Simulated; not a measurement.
# Sr2H2I2, LDA: a self-consistent calculation at fixed positions

Program: an electronic-structure code (development build), plane waves with its own PAW datasets. The cell is strained, with displaced atoms. It was generated, and needn't be a real material.

## Input

Lengths are in Å, energies in eV and positions fractional. Keys for the starting density, mixing and convergence are left out.

```yaml
crystal:
  lattice:
    - [4.237326, 0.063082, 0.001289]
    - [0.063082, 4.201887, -0.039765]
    - [0.002491, -0.076873, 8.244851]
  atoms:
    - { symbol: Sr, position: [0.022866, 0.499892, 0.192632] }
    - { symbol: Sr, position: [0.483201, 0.962994, 0.834562] }
    - { symbol: H, position: [0.015806, 0.003065, 0.018041] }
    - { symbol: H, position: [0.504715, 0.434259, 0.025494] }
    - { symbol: I, position: [0.07824, 0.495891, 0.684269] }
    - { symbol: I, position: [0.487941, 0.960069, 0.286827] }
kpoints:
  mp_grid: { grid: [4, 4, 3], shift: [0.0, 0.0, 0.5] }
magnetization:
  spin_polarized: false
scf:
  occupations: { method: fermi_dirac }
  lower_state_search: "off"
hamiltonian:
  pseudopotentials: { kind: paw }
  xc: lda
basis:
  ecutwfc: 420
```

## Result

- Free energy: -21637.8869 eV per cell, -3606.3145 eV per atom (its zero depends on the PAW datasets)
- Energy extrapolated to zero smearing: -21637.8869 eV per cell
- Valence electrons: 56
- k-points at the start of the run: 26
- Spin: not polarised

Electrons near each atom are the smooth valence density's integral over a sphere (radii in Å: Sr 1.40, H 0.66, I 1.40). The spheres may overlap, only waves up to 11 Å⁻¹ are summed, and the values aren't ionic charges.

| Atom | Electrons |
|---|---|
| Sr 1 | 8.13 |
| Sr 2 | 8.08 |
| H 3 | 0.61 |
| H 4 | 0.61 |
| I 5 | 15.20 |
| I 6 | 15.25 |

Long-wave Fourier components of the smooth valence density, as its integral over the cell times exp(-iG·r), in electrons:

| h k l | d, Å | Re | Im |
|---|---|---|---|
| 0 0 1 | 8.244 | -0.37 | -1.84 |
| 1 0 0 | 4.236 | -1.52 | -8.75 |
| 0 1 0 | 4.200 | -0.51 | 3.94 |
| 0 0 2 | 4.122 | -25.8 | -2.80 |
| 0 1 -1 | 3.771 | 1.05 | 11.7 |
| 1 0 1 | 3.769 | 1.70 | 12.9 |
| 1 0 -1 | 3.766 | -6.47 | -9.24 |
| 0 1 1 | 3.714 | 4.97 | -12.2 |
| 1 1 0 | 3.028 | -26.3 | 0.62 |
| 0 1 -2 | 2.970 | 1.81 | -21.7 |
| 1 0 2 | 2.956 | -1.39 | -13.2 |
| 1 0 -2 | 2.953 | 4.93 | 22.4 |
| 1 -1 0 | 2.939 | -25.9 | 7.49 |
| 0 1 2 | 2.914 | -2.81 | 15.5 |

This state isn't known to be the ground state.
